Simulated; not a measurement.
# Cu2Si2Dy2Fe2F6, PBE: a self-consistent calculation at fixed positions

Program: an electronic-structure code (development build), plane waves with its own PAW datasets. The cell is a stack of two films. It was generated, and needn't be a real material.

## Input

Lengths are in Å, energies in eV and positions fractional. Keys for the starting density, mixing and convergence are left out.

```yaml
crystal:
  lattice:
    - [4.914764, -0.067708, -0.001618]
    - [2.516018, -4.195141, 0.140082]
    - [-0.004137, -0.416054, 12.171274]
  atoms:
    - { symbol: Cu, position: [0.117549, 0.331347, 0.055723] }
    - { symbol: Cu, position: [0.504363, 0.629479, 0.298491] }
    - { symbol: Si, position: [0.139695, 0.307925, 0.302294] }
    - { symbol: Si, position: [0.489227, 0.635362, 0.058741] }
    - { symbol: Dy, position: [0.779235, 0.003547, 0.425466] }
    - { symbol: Dy, position: [0.809392, 0.990689, 0.177726] }
    - { symbol: Fe, position: [0.319022, 0.645967, 0.553788] }
    - { symbol: Fe, position: [0.010361, 0.279951, 0.788639] }
    - { symbol: F, position: [0.33745, 0.20761, 0.905069] }
    - { symbol: F, position: [0.915351, 0.038069, 0.907159] }
    - { symbol: F, position: [0.760342, 0.610476, 0.891333] }
    - { symbol: F, position: [0.674178, 0.352549, 0.671016] }
    - { symbol: F, position: [0.088228, 0.519493, 0.67355] }
    - { symbol: F, position: [0.272132, 0.957952, 0.675261] }
kpoints:
  mp_grid: { grid: [4, 4, 2], shift: [0.5, 0.0, 0.0] }
magnetization:
  spin_polarized: false
scf:
  occupations: { method: fermi_dirac }
  lower_state_search: "off"
hamiltonian:
  pseudopotentials: { kind: paw }
  xc: pbe
basis:
  ecutwfc: 420
```

## Result

- Free energy: -49530.0301 eV per cell, -3537.8593 eV per atom (its zero depends on the PAW datasets)
- Energy extrapolated to zero smearing: -49529.0504 eV per cell
- Valence electrons: 160
- k-points at the start of the run: 16
- Spin: not polarised

Electrons near each atom are the smooth valence density's integral over a sphere (radii in Å: Cu 1.40, Si 1.40, Dy 1.40, Fe 1.40, F 0.96). The spheres may overlap, only waves up to 11 Å⁻¹ are summed, and the values aren't ionic charges.

| Atom | Electrons |
|---|---|
| Cu 1 | 18.26 |
| Cu 2 | 18.33 |
| Si 3 | 3.01 |
| Si 4 | 2.77 |
| Dy 5 | 17.89 |
| Dy 6 | 17.91 |
| Fe 7 | 15.21 |
| Fe 8 | 15.66 |
| F 9 | 6.62 |
| F 10 | 6.58 |
| F 11 | 6.61 |
| F 12 | 6.63 |
| F 13 | 6.65 |
| F 14 | 6.63 |

Long-wave Fourier components of the smooth valence density, as its integral over the cell times exp(-iG·r), in electrons:

| h k l | d, Å | Re | Im |
|---|---|---|---|
| 0 0 1 | 12.150 | 1.73 | -4.16 |
| 0 0 2 | 6.075 | -8.25 | -0.93 |
| 1 1 0 | 4.282 | 10.3 | -3.79 |
| 1 0 0 | 4.178 | 14.9 | 4.32 |
| 0 1 0 | 4.153 | -2.18 | -10.6 |
| 1 1 1 | 4.081 | -13.6 | -23.1 |
| 0 0 3 | 4.050 | 3.65 | 0.06 |
| 0 1 1 | 4.014 | 18.0 | -41.5 |
| 1 1 -1 | 3.997 | -53.3 | -4.40 |
| 1 0 -1 | 3.995 | 3.55 | -19.3 |
| 1 0 1 | 3.908 | 43.0 | 16.6 |
| 0 1 -1 | 3.850 | -18.4 | -16.0 |
| 1 1 2 | 3.556 | -0.22 | 18.2 |
| 0 1 2 | 3.542 | 1.93 | 7.69 |

This state isn't known to be the ground state.
